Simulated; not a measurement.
# O6Cr2, PBE +U with spin-orbit coupling: a self-consistent calculation at fixed positions

Program: an electronic-structure code (development build), plane waves with its own PAW datasets. The cell is strained, with displaced atoms. It was generated, and needn't be a real material.

## Input

Lengths are in Å, energies in eV and positions fractional. Keys for the starting density, mixing and convergence are left out.

```yaml
crystal:
  lattice:
    - [2.30775636, 4.29282266, -0.00870904]
    - [2.49652966, -4.39847129, -0.08330163]
    - [0.11033979, -0.05006255, -5.62731812]
  atoms:
    - { symbol: O, position: [0.14398522, 0.45471611, 0.73465539] }
    - { symbol: O, position: [0.47309824, 0.15523464, 0.24936965] }
    - { symbol: Cr, position: [0.89470216, 0.09511464, 0.75106479], spin: 3, spin_axis: [0.0196, -0.00889, -0.99977] }
    - { symbol: Cr, position: [0.09623359, 0.89969064, 0.2424409], spin: 3, spin_axis: [0.0196, -0.00889, -0.99977] }
    - { symbol: O, position: [0.86764241, 0.85715087, 0.0081365] }
    - { symbol: O, position: [0.86155148, 0.89014105, 0.50302991] }
    - { symbol: O, position: [0.67100808, 0.20602658, 0.76471897] }
    - { symbol: O, position: [0.20018592, 0.64324979, 0.26082023] }
kpoints:
  mp_grid: { grid: [4, 4, 3], shift: [0.0, 0.5, 0.0] }
magnetization:
  noncollinear: true
  spin_orbit: true
scf:
  occupations: { method: fermi_dirac }
hamiltonian:
  pseudopotentials: { kind: paw_fr }
  xc: pbe
  hubbard:
    projectors: all-electron-ortho-atomic
    sites: [{ species: Cr, l: d, u: 3.64, j: 0.62 }]
basis:
  ecutwfc: 420
```

## Result

- Free energy: -10147.9017 eV per cell, -1268.4877 eV per atom (its zero depends on the PAW datasets)
- Energy extrapolated to zero smearing: -10147.9007 eV per cell
- Valence electrons: 64
- k-points at the start of the run: 48
- Spin: spinor wavefunctions, with every site's spin moment under 0.01 μB

Electrons near each atom are the smooth valence density's integral over a sphere (radii in Å: O 0.95, Cr 1.40). The spheres may overlap, only waves up to 11 Å⁻¹ are summed, and the values aren't ionic charges.

| Atom | Electrons |
|---|---|
| O 1 | 5.71 |
| O 2 | 5.64 |
| Cr 3 | 17.18 |
| Cr 4 | 16.38 |
| O 5 | 5.77 |
| O 6 | 5.71 |
| O 7 | 5.87 |
| O 8 | 5.59 |

Eigenvalues of the Hubbard occupation matrices (spin and orbital together):

- Cr 3 3d: 0.39 0.39 0.42 0.42 0.43 0.43 0.46 0.46 0.49 0.49
- Cr 4 3d: 0.41 0.41 0.41 0.41 0.43 0.43 0.46 0.46 0.47 0.47

Long-wave Fourier components of the smooth valence density, as its integral over the cell times exp(-iG·r), in electrons:

| h k l | d, Å | Re | Im |
|---|---|---|---|
| 0 0 1 | 5.624 | 0.23 | -0.25 |
| 1 -1 0 | 4.342 | 3.30 | 1.48 |
| 0 1 0 | 4.279 | 21.1 | 1.04 |
| 1 0 0 | 4.125 | 21.3 | 2.95 |
| 0 1 1 | 3.476 | 17.8 | -2.53 |
| 1 -1 -1 | 3.464 | 25.2 | -1.93 |
| 1 -1 1 | 3.410 | -24.5 | -2.53 |
| 1 0 1 | 3.367 | -17.2 | 4.16 |
| 0 1 -1 | 3.338 | -16.5 | 3.22 |
| 1 0 -1 | 3.287 | 16.9 | -2.74 |
| 0 0 2 | 2.812 | -25.7 | -0.85 |
| 1 -2 0 | 2.527 | 6.25 | -14.0 |
| 2 -1 0 | 2.433 | 5.03 | 13.4 |
| 1 1 0 | 2.399 | 14.1 | 18.5 |

This state isn't known to be the ground state.
